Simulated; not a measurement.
# PTa, HSE06: a self-consistent calculation at fixed positions

Program: an electronic-structure code (development build), plane waves with its own PAW datasets. The cell is a known structure type with other elements put in, then strained and with its atoms displaced. It was generated, and needn't be a real material.

## Input

Lengths are in Å, energies in eV and positions fractional. Keys for the starting density, mixing and convergence are left out.

```yaml
crystal:
  lattice:
    - [0.030639, 2.630073, 2.461519]
    - [2.415113, 0.100473, 2.391684]
    - [2.502814, 2.647939, 0.012772]
  atoms:
    - { symbol: P, position: [0.992106, 0.97588, 0.058957] }
    - { symbol: Ta, position: [0.565327, 0.539571, 0.431006] }
kpoints:
  mp_grid: { grid: [4, 4, 4], shift: [0, 0, 0] }
magnetization:
  spin_polarized: false
scf:
  occupations: { method: fermi_dirac }
hamiltonian:
  pseudopotentials: { kind: paw }
  xc: hse06
basis:
  ecutwfc: 420
```

## Result

The hybrid ran on the mesh above. Its free energy and density were then corrected to a 6×6×6 mesh, by adding the change that a PBE run showed between the two meshes.

- Free energy: -10688.5834 eV per cell, -5344.2917 eV per atom (its zero depends on the PAW datasets)
- Valence electrons: 18
- k-points at the start of the run: 36
- Spin: not polarised

Electrons near each atom are the smooth valence density's integral over a sphere (radii in Å: P 1.39, Ta 1.40). The spheres may overlap, only waves up to 11 Å⁻¹ are summed, and the values aren't ionic charges.

| Atom | Electrons |
|---|---|
| P 1 | 5.62 |
| Ta 2 | 11.67 |

Long-wave Fourier components of the smooth valence density, as its integral over the cell times exp(-iG·r), in electrons:

| h k l | d, Å | Re | Im |
|---|---|---|---|
| 1 1 1 | 2.915 | -4.46 | 1.13 |
| 0 0 1 | 2.900 | -4.13 | -3.40 |
| 1 0 0 | 2.874 | -4.01 | 2.65 |
| 0 1 0 | 2.767 | -4.24 | 1.75 |
| 1 0 1 | 2.585 | 6.60 | -0.27 |
| 0 1 1 | 2.441 | 5.80 | 0.69 |
| 1 1 0 | 2.419 | 4.69 | -2.72 |
| 1 1 2 | 1.819 | 2.84 | 0.47 |
| 2 1 1 | 1.797 | 2.19 | -1.50 |
| 1 0 -1 | 1.740 | 1.61 | -1.73 |
| 0 1 -1 | 1.737 | 1.93 | -1.48 |
| 1 -1 0 | 1.734 | 2.45 | -0.38 |
| 1 2 1 | 1.697 | 1.91 | -0.98 |
| 2 1 2 | 1.573 | -1.97 | 0.50 |

This state isn't known to be the ground state.
